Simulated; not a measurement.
# Yb2Ru2AlC, r2SCAN: a self-consistent calculation at fixed positions

Program: an electronic-structure code (development build), plane waves with its own PAW datasets. The cell is a known structure type with other elements put in, at an estimated volume. It was generated, and needn't be a real material.

## Input

Lengths are in Å, energies in eV and positions fractional. Keys for the starting density, mixing and convergence are left out.

```yaml
crystal:
  lattice:
    - [-1.987759, 2.943943, 4.257626]
    - [3.975517, 0.0, 0.0]
    - [1.987759, 2.943943, -4.257626]
  atoms:
    - { symbol: Yb, position: [0.19019, 0.69019, 0.80981] }
    - { symbol: Yb, position: [0.80981, 0.30981, 0.19019] }
    - { symbol: Ru, position: [0.29263, 0.0, 0.29263] }
    - { symbol: Ru, position: [0.70737, 0.0, 0.70737] }
    - { symbol: Al, position: [0.5, 0.5, 0.5] }
    - { symbol: C, position: [0.0, 0.0, 0.0] }
kpoints:
  mp_grid: { grid: [4, 5, 4], shift: [0.5, 0.0, 0.5] }
magnetization:
  spin_polarized: false
scf:
  occupations: { method: fermi_dirac }
  lower_state_search: "off"
hamiltonian:
  pseudopotentials: { kind: paw }
  xc: r2scan
basis:
  ecutwfc: 500
```

## Result

- Free energy: -40185.8579 eV per cell, -6697.6430 eV per atom (its zero depends on the PAW datasets)
- Energy extrapolated to zero smearing: -40185.7253 eV per cell
- Valence electrons: 87
- k-points at the start of the run: 26
- Spin: not polarised

Electrons near each atom are the smooth valence density's integral over a sphere (radii in Å: Yb 1.40, Ru 1.40, Al 1.40, C 1.06). The spheres may overlap, only waves up to 11 Å⁻¹ are summed, and the values aren't ionic charges.

| Atom | Electrons |
|---|---|
| Yb 1 | 22.14 |
| Yb 2 | 22.14 |
| Ru 3 | 16.15 |
| Ru 4 | 16.15 |
| Al 5 | 2.95 |
| C 6 | 4.61 |

Long-wave Fourier components of the smooth valence density, as its integral over the cell times exp(-iG·r), in electrons:

| h k l | d, Å | Re | Im |
|---|---|---|---|
| 0 0 1 | 4.843 | 9.53 | 0.00 |
| 1 0 0 | 4.843 | 9.53 | 0.00 |
| 1 0 -1 | 4.258 | 0.93 | 0.00 |
| 1 -1 -1 | 3.602 | 11.0 | 0.00 |
| 0 1 0 | 3.602 | 11.0 | 0.00 |
| 0 1 1 | 3.295 | -36.9 | 0.00 |
| 1 -1 0 | 3.295 | -36.9 | 0.00 |
| 1 0 1 | 2.944 | 18.8 | 0.00 |
| 0 1 -1 | 2.606 | 19.8 | 0.00 |
| 1 1 0 | 2.606 | 19.8 | 0.00 |
| 1 -1 -2 | 2.606 | 19.8 | 0.00 |
| 2 -1 -1 | 2.606 | 19.8 | 0.00 |
| 1 0 -2 | 2.557 | -29.3 | 0.00 |
| 2 0 -1 | 2.557 | -29.3 | 0.00 |

This state isn't known to be the ground state.
